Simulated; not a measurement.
# NbIr3, r2SCAN: a self-consistent calculation at fixed positions

Program: an electronic-structure code (development build), plane waves with its own PAW datasets. The cell is a known structure type with other elements put in, at an estimated volume. It was generated, and needn't be a real material.

## Input

Lengths are in Å, energies in eV and positions fractional. Keys for the starting density, mixing and convergence are left out.

```yaml
crystal:
  lattice:
    - [3.94777512, 0.0, 0.0]
    - [0.0, 3.94777512, 0.0]
    - [0.0, 0.0, 3.94777512]
  atoms:
    - { symbol: Nb, position: [0.0, 0.0, 0.0] }
    - { symbol: Ir, position: [0.0, 0.5, 0.5] }
    - { symbol: Ir, position: [0.5, 0.0, 0.5] }
    - { symbol: Ir, position: [0.5, 0.5, 0.0] }
kpoints:
  mp_grid: { grid: [5, 5, 5], shift: [0.0, 0.0, 0.0] }
magnetization:
  spin_polarized: false
scf:
  occupations: { method: fermi_dirac }
  lower_state_search: "off"
hamiltonian:
  pseudopotentials: { kind: paw }
  xc: r2scan
basis:
  ecutwfc: 500
```

## Result

- Free energy: -40412.4238 eV per cell, -10103.1059 eV per atom (its zero depends on the PAW datasets)
- Energy extrapolated to zero smearing: -40412.3920 eV per cell
- Valence electrons: 64
- k-points at the start of the run: 10
- Spin: not polarised

Electrons near each atom are the smooth valence density's integral over a sphere (radii in Å: Nb 1.40, Ir 1.40). The spheres may overlap, only waves up to 11 Å⁻¹ are summed, and the values aren't ionic charges.

| Atom | Electrons |
|---|---|
| Nb 1 | 11.40 |
| Ir 2 | 16.13 |
| Ir 3 | 16.13 |
| Ir 4 | 16.13 |

Long-wave Fourier components of the smooth valence density, as its integral over the cell times exp(-iG·r), in electrons:

| h k l | d, Å | Re | Im |
|---|---|---|---|
| 0 0 1 | 3.948 | -3.69 | 0.00 |
| 0 1 0 | 3.948 | -3.69 | 0.00 |
| 1 0 0 | 3.948 | -3.69 | 0.00 |
| 0 1 1 | 2.792 | -3.08 | 0.00 |
| 0 1 -1 | 2.792 | -3.08 | 0.00 |
| 1 0 1 | 2.792 | -3.08 | 0.00 |
| 1 0 -1 | 2.792 | -3.08 | 0.00 |
| 1 1 0 | 2.792 | -3.08 | 0.00 |
| 1 -1 0 | 2.792 | -3.08 | 0.00 |
| 1 1 1 | 2.279 | 25.7 | 0.00 |
| 1 1 -1 | 2.279 | 25.7 | 0.00 |
| 1 -1 1 | 2.279 | 25.7 | 0.00 |
| 1 -1 -1 | 2.279 | 25.7 | 0.00 |
| 0 0 2 | 1.974 | 20.1 | 0.00 |

This state isn't known to be the ground state.
